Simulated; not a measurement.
# PrH2, a composed functional: a self-consistent calculation at fixed positions

Program: an electronic-structure code (development build), plane waves with its own PAW datasets. The cell is a known structure type with other elements put in, at an estimated volume. It was generated, and needn't be a real material.

## Input

Lengths are in Å, energies in eV and positions fractional. Keys for the starting density, mixing and convergence are left out.

```yaml
crystal:
  lattice:
    - [0.0, 2.650881, 2.650881]
    - [2.650881, 0.0, 2.650881]
    - [2.650881, 2.650881, 0.0]
  atoms:
    - { symbol: Pr, position: [0.0, 0.0, 0.0] }
    - { symbol: H, position: [0.25, 0.25, 0.25] }
    - { symbol: H, position: [0.75, 0.75, 0.75] }
kpoints:
  mp_grid: { grid: [6, 6, 6], shift: [0.0, 0.0, 0.0] }
magnetization:
  spin_polarized: false
scf:
  occupations: { method: cold, width: 0.128 }
hamiltonian:
  pseudopotentials: { kind: paw }
  xc: { exchange: r2scan, correlation: pbesol }
basis:
  ecutwfc: 500
```

## Result

- Free energy: -6991.9317 eV per cell, -2330.6439 eV per atom (its zero depends on the PAW datasets)
- Energy extrapolated to zero smearing: -6991.9236 eV per cell
- Valence electrons: 15
- k-points at the start of the run: 112 (the crystal's symmetry wasn't imposed)
- Spin: not polarised

Electrons near each atom are the smooth valence density's integral over a sphere (radii in Å: Pr 1.40, H 0.66). The spheres may overlap, only waves up to 11 Å⁻¹ are summed, and the values aren't ionic charges.

| Atom | Electrons |
|---|---|
| Pr 1 | 10.41 |
| H 2 | 0.72 |
| H 3 | 0.72 |

Long-wave Fourier components of the smooth valence density, as its integral over the cell times exp(-iG·r), in electrons:

| h k l | d, Å | Re | Im |
|---|---|---|---|
| 0 0 1 | 3.061 | 5.67 | 0.00 |
| 0 1 0 | 3.061 | 5.67 | 0.00 |
| 1 0 0 | 3.061 | 5.67 | 0.00 |
| 1 1 1 | 3.061 | 5.67 | 0.00 |
| 0 1 1 | 2.651 | 3.24 | 0.00 |
| 1 0 1 | 2.651 | 3.22 | 0.00 |
| 1 1 0 | 2.651 | 3.24 | 0.00 |
| 1 2 1 | 1.875 | 2.87 | 0.00 |
| 2 1 1 | 1.875 | 2.89 | 0.00 |
| 0 1 -1 | 1.875 | 2.89 | 0.00 |
| 1 0 -1 | 1.875 | 2.87 | 0.00 |
| 1 1 2 | 1.875 | 2.89 | 0.00 |
| 1 -1 0 | 1.875 | 2.89 | 0.00 |
| 1 1 -1 | 1.599 | 0.90 | 0.00 |

This state isn't known to be the ground state.
